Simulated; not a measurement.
# BaSm2CoO5, PBE: a self-consistent calculation at fixed positions

Program: an electronic-structure code (development build), plane waves with its own PAW datasets. The cell is strained, with displaced atoms. It was generated, and needn't be a real material.

## Input

Lengths are in Å, energies in eV and positions fractional. Keys for the starting density, mixing and convergence are left out.

```yaml
crystal:
  lattice:
    - [-0.063229, 5.781283, 0.005461]
    - [3.714816, -0.040575, 0.012322]
    - [1.806759, 2.864941, -5.693078]
  atoms:
    - { symbol: Ba, position: [0.995794, 0.988525, 0.998521] }
    - { symbol: Sm, position: [0.71732, 0.192008, 0.590836] }
    - { symbol: Sm, position: [0.303879, 0.795548, 0.414765] }
    - { symbol: Co, position: [0.499612, 0.505507, 0.001655] }
    - { symbol: O, position: [0.49718, 0.991818, 0.001856] }
    - { symbol: O, position: [0.131467, 0.386828, 0.287843] }
    - { symbol: O, position: [0.586842, 0.374475, 0.299956] }
    - { symbol: O, position: [0.902817, 0.673242, 0.702905] }
    - { symbol: O, position: [0.406101, 0.65163, 0.713773] }
kpoints:
  mp_grid: { grid: [4, 5, 3], shift: [0.0, 0.0, 0.0] }
magnetization:
  spin_polarized: false
scf:
  occupations: { method: fermi_dirac }
  lower_state_search: "off"
hamiltonian:
  pseudopotentials: { kind: paw }
  xc: pbe
basis:
  ecutwfc: 420
```

## Result

- Free energy: -30403.1157 eV per cell, -3378.1240 eV per atom (its zero depends on the PAW datasets)
- Energy extrapolated to zero smearing: -30402.3954 eV per cell
- Valence electrons: 89
- k-points at the start of the run: 31
- Spin: not polarised

Electrons near each atom are the smooth valence density's integral over a sphere (radii in Å: Ba 1.40, Sm 1.40, Co 1.39, O 0.95). The spheres may overlap, only waves up to 11 Å⁻¹ are summed, and the values aren't ionic charges.

| Atom | Electrons |
|---|---|
| Ba 1 | 7.38 |
| Sm 2 | 13.89 |
| Sm 3 | 13.98 |
| Co 4 | 17.30 |
| O 5 | 5.78 |
| O 6 | 5.66 |
| O 7 | 5.66 |
| O 8 | 5.67 |
| O 9 | 5.66 |

Long-wave Fourier components of the smooth valence density, as its integral over the cell times exp(-iG·r), in electrons:

| h k l | d, Å | Re | Im |
|---|---|---|---|
| 0 0 1 | 5.702 | -0.06 | 0.28 |
| 1 0 0 | 5.160 | -21.8 | -0.63 |
| 1 0 1 | 5.152 | -21.9 | 1.47 |
| 0 1 0 | 3.538 | -10.1 | 2.98 |
| 0 1 1 | 3.525 | -10.9 | 2.90 |
| 1 0 -1 | 3.179 | 1.07 | -1.62 |
| 1 0 2 | 3.173 | 1.02 | -1.08 |
| 1 -1 0 | 3.156 | -4.62 | 2.52 |
| 1 1 1 | 3.094 | -5.21 | 0.17 |
| 2 0 1 | 2.890 | 19.0 | -0.68 |
| 0 0 2 | 2.851 | 12.1 | -0.35 |
| 1 -1 1 | 2.767 | 23.4 | -0.82 |
| 1 -1 -1 | 2.756 | 24.1 | -0.01 |
| 1 1 0 | 2.727 | 23.7 | 1.18 |

This state isn't known to be the ground state.
